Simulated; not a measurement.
# PbNiO3, PBE +U with spin-orbit coupling: a self-consistent calculation at fixed positions

Program: an electronic-structure code (development build), plane waves with its own PAW datasets. The cell is a known structure type with other elements put in, at an estimated volume. It was generated, and needn't be a real material.

## Input

Lengths are in Å, energies in eV and positions fractional. Keys for the starting density, mixing and convergence are left out.

```yaml
crystal:
  lattice:
    - [3.910841, 0.0, 0.0]
    - [0.0, 3.910841, 0.0]
    - [0.0, 0.0, 3.910841]
  atoms:
    - { symbol: Pb, position: [0.0, 0.0, 0.0] }
    - { symbol: Ni, position: [0.5, 0.5, 0.5], spin: 2, spin_axis: [0.0, 0.0, 1.0] }
    - { symbol: O, position: [0.0, 0.5, 0.5] }
    - { symbol: O, position: [0.5, 0.0, 0.5] }
    - { symbol: O, position: [0.5, 0.5, 0.0] }
kpoints:
  mp_grid: { grid: [5, 5, 5], shift: [0.5, 0.5, 0.5] }
magnetization:
  noncollinear: true
  spin_orbit: true
scf:
  occupations: { method: fermi_dirac }
hamiltonian:
  pseudopotentials: { kind: paw_fr }
  xc: pbe
  hubbard:
    sites: [{ species: Ni, l: d, u_eff: 1.23 }]
    projectors: all-electron-ortho-atomic
basis:
  ecutwfc: 420
```

## Result

- Free energy: -19482.4096 eV per cell, -3896.4819 eV per atom (its zero depends on the PAW datasets)
- Energy extrapolated to zero smearing: -19482.3566 eV per cell
- Valence electrons: 50
- k-points at the start of the run: 18
- Spin: spinor wavefunctions
- Total spin moment of the cell: about (0.0, 0.0, 1.1) μB

Electrons near each atom are the smooth valence density's integral over a sphere (radii in Å: Pb 1.40, Ni 1.38, O 0.95). The spheres may overlap, only waves up to 11 Å⁻¹ are summed, and the values aren't ionic charges. The spin moments are the program's own, under a smooth weight round each atom that overlaps its neighbours', so an atom can show some of a neighbour's spin and they needn't add up to the total.

| Atom | Electrons | Spin moment (x, y, z), μB |
|---|---|---|
| Pb 1 | 11.71 | 0.00, 0.00, 0.01 |
| Ni 2 | 18.26 | 0.00, 0.00, 0.84 |
| O 3 | 5.55 | 0.00, 0.00, 0.12 |
| O 4 | 5.55 | 0.00, 0.00, 0.12 |
| O 5 | 5.55 | 0.00, 0.00, 0.12 |

Eigenvalues of the Hubbard occupation matrices (spin and orbital together):

- Ni 2 3d: 0.41 0.41 0.78 0.78 0.96 0.96 0.96 0.98 0.98 0.98

Long-wave Fourier components of the smooth valence density, as the integral over the cell of the density times exp(-iG·r), in electrons:

| h k l | d, Å | Re | Im |
|---|---|---|---|
| 0 0 1 | 3.911 | -10.6 | 0.00 |
| 0 1 0 | 3.911 | -10.6 | 0.00 |
| 1 0 0 | 3.911 | -10.6 | 0.00 |
| 0 1 1 | 2.765 | 15.4 | 0.00 |
| 0 1 -1 | 2.765 | 15.4 | 0.00 |
| 1 0 1 | 2.765 | 15.4 | 0.00 |
| 1 0 -1 | 2.765 | 15.4 | 0.00 |
| 1 1 0 | 2.765 | 15.4 | 0.00 |
| 1 -1 0 | 2.765 | 15.4 | 0.00 |
| 1 1 1 | 2.258 | 4.23 | 0.00 |
| 1 1 -1 | 2.258 | 4.23 | 0.00 |
| 1 -1 1 | 2.258 | 4.23 | 0.00 |
| 1 -1 -1 | 2.258 | 4.23 | 0.00 |
| 0 0 2 | 1.955 | 23.0 | 0.00 |

This state isn't known to be the ground state.
